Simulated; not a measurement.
# Cd4Pd4Yb4, r2SCAN: a self-consistent calculation at fixed positions

Program: an electronic-structure code (development build), plane waves with its own PAW datasets. The cell is a known structure type with other elements put in, then strained and with its atoms displaced. It was generated, and needn't be a real material.

## Input

Lengths are in Å, energies in eV and positions fractional. Keys for the starting density, mixing and convergence are left out.

```yaml
crystal:
  lattice:
    - [6.984351, -0.011785, 0.00184]
    - [-0.006949, 4.180544, -0.013869]
    - [0.00213, -0.027236, 8.208857]
  atoms:
    - { symbol: Cd, position: [0.140866, 0.256191, 0.061132] }
    - { symbol: Cd, position: [0.365225, 0.736781, 0.556765] }
    - { symbol: Cd, position: [0.647856, 0.235033, 0.44275] }
    - { symbol: Cd, position: [0.868051, 0.757843, 0.935915] }
    - { symbol: Pd, position: [0.274077, 0.250579, 0.362763] }
    - { symbol: Pd, position: [0.233872, 0.758573, 0.868882] }
    - { symbol: Pd, position: [0.770862, 0.266358, 0.127845] }
    - { symbol: Pd, position: [0.734982, 0.767106, 0.624663] }
    - { symbol: Yb, position: [0.040879, 0.250514, 0.681286] }
    - { symbol: Yb, position: [0.464811, 0.756794, 0.188931] }
    - { symbol: Yb, position: [0.539562, 0.249769, 0.822676] }
    - { symbol: Yb, position: [0.971099, 0.761812, 0.314051] }
kpoints:
  mp_grid: { grid: [3, 4, 3], shift: [0.0, 0.0, 0.5] }
magnetization:
  spin_polarized: false
scf:
  occupations: { method: gaussian, width: 0.0644 }
  lower_state_search: standard
hamiltonian:
  pseudopotentials: { kind: paw }
  xc: r2scan
basis:
  ecutwfc: 500
```

## Result

- Free energy: -116246.5819 eV per cell, -9687.2152 eV per atom (its zero depends on the PAW datasets)
- Energy extrapolated to zero smearing: -116246.5733 eV per cell
- Valence electrons: 248
- k-points at the start of the run: 19
- Spin: not polarised

Electrons near each atom are the smooth valence density's integral over a sphere (radii in Å: Cd 1.40, Pd 1.40, Yb 1.40). The spheres may overlap, only waves up to 11 Å⁻¹ are summed, and the values aren't ionic charges.

| Atom | Electrons |
|---|---|
| Cd 1 | 19.03 |
| Cd 2 | 19.01 |
| Cd 3 | 19.04 |
| Cd 4 | 19.02 |
| Pd 5 | 17.53 |
| Pd 6 | 17.51 |
| Pd 7 | 17.50 |
| Pd 8 | 17.53 |
| Yb 9 | 22.09 |
| Yb 10 | 22.11 |
| Yb 11 | 22.08 |
| Yb 12 | 22.09 |

Long-wave Fourier components of the smooth valence density, as its integral over the cell times exp(-iG·r), in electrons:

| h k l | d, Å | Re | Im |
|---|---|---|---|
| 0 0 1 | 8.209 | -0.13 | -1.34 |
| 1 0 0 | 6.984 | 0.79 | -0.69 |
| 1 0 1 | 5.321 | 12.4 | -0.27 |
| 1 0 -1 | 5.318 | 15.1 | -1.74 |
| 0 1 0 | 4.181 | 3.36 | -0.08 |
| 0 0 2 | 4.104 | -8.44 | 1.40 |
| 0 1 -1 | 3.735 | -6.98 | -1.93 |
| 0 1 1 | 3.715 | 3.61 | -1.60 |
| 1 -1 0 | 3.592 | -0.73 | 2.38 |
| 1 1 0 | 3.582 | 1.46 | 2.75 |
| 1 0 2 | 3.539 | 8.30 | 1.38 |
| 1 0 -2 | 3.538 | -9.42 | 5.21 |
| 2 0 0 | 3.492 | 3.05 | -0.37 |
| 1 -1 1 | 3.298 | -0.92 | -5.00 |

This state isn't known to be the ground state.
